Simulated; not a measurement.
# Cu4Tm4Se8, r2SCAN: a self-consistent calculation at fixed positions

Program: an electronic-structure code (development build), plane waves with its own PAW datasets. The cell is a known structure type with other elements put in, at an estimated volume. It was generated, and needn't be a real material.

## Input

Lengths are in Å, energies in eV and positions fractional. Keys for the starting density, mixing and convergence are left out.

```yaml
crystal:
  lattice:
    - [6.774949, 0.0, 0.0]
    - [0.0, 7.54458, 0.0]
    - [-0.897917, 0.0, 7.151894]
  atoms:
    - { symbol: Cu, position: [0.07, 0.66155, 0.04945] }
    - { symbol: Cu, position: [0.93, 0.16155, 0.45055] }
    - { symbol: Cu, position: [0.93, 0.33845, 0.95055] }
    - { symbol: Cu, position: [0.07, 0.83845, 0.54945] }
    - { symbol: Tm, position: [0.30684, 0.04823, 0.19759] }
    - { symbol: Tm, position: [0.69316, 0.54823, 0.30241] }
    - { symbol: Tm, position: [0.69316, 0.95177, 0.80241] }
    - { symbol: Tm, position: [0.30684, 0.45177, 0.69759] }
    - { symbol: Se, position: [0.09977, 0.39107, 0.28075] }
    - { symbol: Se, position: [0.90023, 0.89107, 0.21925] }
    - { symbol: Se, position: [0.90023, 0.60893, 0.71925] }
    - { symbol: Se, position: [0.09977, 0.10893, 0.78075] }
    - { symbol: Se, position: [0.58173, 0.27585, 0.00026] }
    - { symbol: Se, position: [0.41827, 0.77585, 0.49974] }
    - { symbol: Se, position: [0.41827, 0.72415, 0.99974] }
    - { symbol: Se, position: [0.58173, 0.22415, 0.50026] }
kpoints:
  mp_grid: { grid: [3, 3, 3], shift: [0.5, 0.0, 0.5] }
magnetization:
  spin_polarized: false
scf:
  occupations: { method: fermi_dirac }
  lower_state_search: standard
hamiltonian:
  pseudopotentials: { kind: paw }
  xc: r2scan
basis:
  ecutwfc: 500
```

## Result

- Free energy: -122057.5272 eV per cell, -7628.5955 eV per atom (its zero depends on the PAW datasets)
- Energy extrapolated to zero smearing: -122056.8320 eV per cell
- Valence electrons: 296
- k-points at the start of the run: 10
- Spin: not polarised

Electrons near each atom are the smooth valence density's integral over a sphere (radii in Å: Cu 1.40, Tm 1.40, Se 1.40). The spheres may overlap, only waves up to 11 Å⁻¹ are summed, and the values aren't ionic charges.

| Atom | Electrons |
|---|---|
| Cu 1 | 18.44 |
| Cu 2 | 18.44 |
| Cu 3 | 18.44 |
| Cu 4 | 18.44 |
| Tm 5 | 20.68 |
| Tm 6 | 20.68 |
| Tm 7 | 20.68 |
| Tm 8 | 20.68 |
| Se 9 | 15.11 |
| Se 10 | 15.11 |
| Se 11 | 15.11 |
| Se 12 | 15.11 |
| Se 13 | 15.11 |
| Se 14 | 15.11 |
| Se 15 | 15.11 |
| Se 16 | 15.11 |

Long-wave Fourier components of the smooth valence density, as its integral over the cell times exp(-iG·r), in electrons:

| h k l | d, Å | Re | Im |
|---|---|---|---|
| 1 0 0 | 6.722 | 31.8 | 0.00 |
| 0 1 1 | 5.190 | -11.0 | 0.00 |
| 0 1 -1 | 5.190 | -11.0 | 0.00 |
| 1 1 0 | 5.019 | 9.40 | 0.00 |
| 1 -1 0 | 5.019 | -9.40 | 0.00 |
| 1 1 -1 | 4.301 | 10.5 | 0.00 |
| 1 -1 -1 | 4.301 | 10.5 | 0.00 |
| 1 1 1 | 3.940 | -57.3 | 0.00 |
| 1 -1 1 | 3.940 | -57.3 | 0.00 |
| 0 2 0 | 3.772 | -7.68 | 0.00 |
| 0 0 2 | 3.576 | -0.02 | 0.00 |
| 2 0 0 | 3.361 | 27.3 | 0.00 |
| 0 2 1 | 3.337 | -7.73 | 0.00 |
| 0 2 -1 | 3.337 | 7.73 | 0.00 |

This state isn't known to be the ground state.
